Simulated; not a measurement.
# Co2La2Ge2, PBE with spin-orbit coupling: a self-consistent calculation at fixed positions

Program: an electronic-structure code (development build), plane waves with its own PAW datasets. The cell matches entry 1528194 of the Crystallography Open Database, at 0.992 times its volume per atom.

## Input

Lengths are in Å, energies in eV and positions fractional. Keys for the starting density, mixing and convergence are left out.

```yaml
crystal:
  lattice:
    - [4.183009, 0.0, 0.0]
    - [0.0, 4.183009, 0.0]
    - [0.0, 0.0, 7.009583]
  atoms:
    - { symbol: Co, position: [0.0, 0.0, 0.0], spin: 3, spin_axis: [-0.14723, -0.96609, 0.21214] }
    - { symbol: Co, position: [0.5, 0.5, 0.0], spin: 3, spin_axis: [-0.14723, -0.96609, 0.21214] }
    - { symbol: La, position: [0.0, 0.5, 0.33] }
    - { symbol: La, position: [0.5, 0.0, 0.67] }
    - { symbol: Ge, position: [0.0, 0.5, 0.83] }
    - { symbol: Ge, position: [0.5, 0.0, 0.17] }
kpoints:
  mp_grid: { grid: [4, 4, 3], shift: [0.5, 0.5, 0.0] }
magnetization:
  noncollinear: true
  spin_orbit: true
scf:
  occupations: { method: fermi_dirac, width: 0.141 }
hamiltonian:
  pseudopotentials: { kind: paw_fr }
  xc: pbe
basis:
  ecutwfc: 420
```

## Result

- Free energy: -31357.4480 eV per cell, -5226.2413 eV per atom (its zero depends on the PAW datasets)
- Energy extrapolated to zero smearing: -31357.2808 eV per cell
- Valence electrons: 84
- k-points at the start of the run: 24
- Spin: spinor wavefunctions
- Total spin moment of the cell: about (-0.1, -0.8, 0.2) μB

Electrons near each atom are the smooth valence density's integral over a sphere (radii in Å: Co 1.39, La 1.40, Ge 1.40). The spheres may overlap, only waves up to 11 Å⁻¹ are summed, and the values aren't ionic charges. The spin moments are the program's own, under a smooth weight round each atom that overlaps its neighbours', so an atom can show some of a neighbour's spin and they needn't add up to the total.

| Atom | Electrons | Spin moment (x, y, z), μB |
|---|---|---|
| Co 1 | 16.88 | -0.07, -0.45, 0.10 |
| Co 2 | 16.88 | -0.07, -0.45, 0.10 |
| La 3 | 8.31 | 0.00, 0.01, 0.00 |
| La 4 | 8.31 | 0.00, 0.01, 0.00 |
| Ge 5 | 13.29 | 0.00, 0.01, 0.00 |
| Ge 6 | 13.29 | 0.00, 0.01, 0.00 |

Long-wave Fourier components of the smooth valence density, as its integral over the cell times exp(-iG·r), in electrons:

| h k l | d, Å | Re | Im |
|---|---|---|---|
| 0 0 1 | 7.010 | 36.0 | 0.00 |
| 0 1 1 | 3.592 | 0.00 | -9.48 |
| 0 1 -1 | 3.592 | 0.00 | 9.48 |
| 1 0 1 | 3.592 | 0.00 | 9.48 |
| 1 0 -1 | 3.592 | 0.00 | -9.48 |
| 0 0 2 | 3.505 | 10.1 | 0.00 |
| 1 1 0 | 2.958 | -1.91 | 0.00 |
| 1 -1 0 | 2.958 | -1.91 | 0.00 |
| 1 1 1 | 2.725 | 18.4 | 0.00 |
| 1 1 -1 | 2.725 | 18.4 | 0.00 |
| 1 -1 1 | 2.725 | 18.4 | 0.00 |
| 1 -1 -1 | 2.725 | 18.4 | 0.00 |
| 0 1 2 | 2.687 | 0.00 | -20.6 |
| 0 1 -2 | 2.687 | 0.00 | 20.6 |

This state isn't known to be the ground state.
